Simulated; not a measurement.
# Tb3InN, PBE: a self-consistent calculation at fixed positions

Program: an electronic-structure code (development build), plane waves with its own PAW datasets. The cell is disordered. It was generated, and needn't be a real material.

## Input

Lengths are in Å, energies in eV and positions fractional. Keys for the starting density, mixing and convergence are left out.

```yaml
crystal:
  lattice:
    - [5.555881, -0.286978, 0.740797]
    - [-0.957785, 4.808127, 0.246865]
    - [0.014762, -0.569232, 4.216086]
  atoms:
    - { symbol: Tb, position: [0.804709, 0.023233, 0.858264] }
    - { symbol: Tb, position: [0.680086, 0.53519, 0.336033] }
    - { symbol: Tb, position: [0.171735, 0.614223, 0.794068] }
    - { symbol: In, position: [0.362486, 0.989721, 0.294674] }
    - { symbol: "N", position: [0.078472, 0.227977, 0.388833] }
kpoints:
  mp_grid: { grid: [4, 4, 4], shift: [0.0, 0.0, 0.0] }
magnetization:
  spin_polarized: false
scf:
  occupations: { method: fermi_dirac }
  lower_state_search: "off"
hamiltonian:
  pseudopotentials: { kind: paw }
  xc: pbe
basis:
  ecutwfc: 420
```

## Result

- Free energy: -35797.6295 eV per cell, -7159.5259 eV per atom (its zero depends on the PAW datasets)
- Energy extrapolated to zero smearing: -35796.5347 eV per cell
- Valence electrons: 75
- k-points at the start of the run: 36
- Spin: not polarised

Electrons near each atom are the smooth valence density's integral over a sphere (radii in Å: Tb 1.40, In 1.40, N 1.02). The spheres may overlap, only waves up to 11 Å⁻¹ are summed, and the values aren't ionic charges.

| Atom | Electrons |
|---|---|
| Tb 1 | 17.06 |
| Tb 2 | 17.01 |
| Tb 3 | 17.05 |
| In 4 | 11.81 |
| N 5 | 4.62 |

Long-wave Fourier components of the smooth valence density, as its integral over the cell times exp(-iG·r), in electrons:

| h k l | d, Å | Re | Im |
|---|---|---|---|
| 1 0 0 | 5.410 | 3.03 | 5.07 |
| 0 1 0 | 4.763 | -0.42 | 7.46 |
| 0 0 1 | 4.207 | -0.24 | 0.78 |
| 1 -1 0 | 4.064 | -6.04 | 4.28 |
| 1 0 1 | 3.543 | 10.3 | 19.1 |
| 0 1 -1 | 3.235 | 14.6 | -0.44 |
| 1 1 0 | 3.228 | 5.05 | 0.93 |
| 1 -1 1 | 3.147 | -30.5 | 1.40 |
| 1 0 -1 | 3.135 | 1.81 | -14.3 |
| 0 1 1 | 3.077 | 2.69 | 4.91 |
| 1 -1 -1 | 2.741 | 17.4 | 21.7 |
| 2 0 0 | 2.705 | -20.3 | -6.19 |
| 2 -1 0 | 2.623 | -3.29 | 33.1 |
| 1 1 1 | 2.613 | -28.0 | 25.9 |

This state isn't known to be the ground state.
